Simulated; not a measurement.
# CH4, PBE: a self-consistent calculation at fixed positions

Program: an electronic-structure code (development build), plane waves with its own PAW datasets. The system is an isolated atom, molecule or cluster in a periodic box.

## Input

Lengths are in Å, energies in eV and positions fractional. Keys for the starting density, mixing and convergence are left out.

```yaml
crystal:
  lattice:
    - [13.158866, 0.0, 0.0]
    - [0.0, 12.957751, 0.0]
    - [0.0, 0.0, 13.122473]
  atoms:
    - { symbol: C, position: [0.502658506, 0.507599288, 0.498059812] }
    - { symbol: H, position: [0.466592728, 0.446475995, 0.44087151] }
    - { symbol: H, position: [0.542403454, 0.451535675, 0.55912849] }
    - { symbol: H, position: [0.43965222, 0.551630277, 0.553066481] }
    - { symbol: H, position: [0.56034778, 0.553524005, 0.469422213] }
kpoints:
  mp_grid: { grid: [1, 1, 1], shift: [0.0, 0.0, 0.0] }
magnetization:
  spin_polarized: false
scf:
  occupations: { method: fermi_dirac, width: 0.0176 }
  lower_state_search: "off"
hamiltonian:
  pseudopotentials: { kind: paw }
  xc: pbe
basis:
  ecutwfc: 420
```

## Result

- Free energy: -315.0059 eV per cell, -63.0012 eV per atom (its zero depends on the PAW datasets)
- Energy extrapolated to zero smearing: -315.0059 eV per cell
- Valence electrons: 8
- k-points at the start of the run: 1
- Spin: not polarised

Electrons near each atom are the smooth valence density's integral over a sphere (radii in Å: C 1.06, H 0.66). The spheres may overlap, only waves up to 11 Å⁻¹ are summed, and the values aren't ionic charges.

| Atom | Electrons |
|---|---|
| C 1 | 4.30 |
| H 2 | 0.76 |
| H 3 | 0.76 |
| H 4 | 0.71 |
| H 5 | 0.94 |

Long-wave Fourier components of the smooth valence density, as its integral over the cell times exp(-iG·r), in electrons:

| h k l | d, Å | Re | Im |
|---|---|---|---|
| 1 0 0 | 13.159 | -7.60 | 0.11 |
| 0 0 1 | 13.123 | -7.59 | 0.08 |
| 0 1 0 | 12.958 | -7.58 | 0.21 |
| 1 0 1 | 9.292 | 7.23 | -0.18 |
| 1 0 -1 | 9.292 | 7.21 | -0.05 |
| 1 1 0 | 9.233 | 7.23 | -0.29 |
| 1 -1 0 | 9.233 | 7.20 | 0.07 |
| 0 1 1 | 9.220 | 7.17 | -0.29 |
| 0 1 -1 | 9.220 | 7.24 | -0.14 |
| 1 1 1 | 7.551 | -6.83 | 0.46 |
| 1 1 -1 | 7.551 | -6.89 | 0.15 |
| 1 -1 1 | 7.551 | -6.89 | -0.11 |
| 1 -1 -1 | 7.551 | -6.80 | -0.05 |
| 2 0 0 | 6.579 | 6.53 | -0.20 |

This state isn't known to be the ground state.
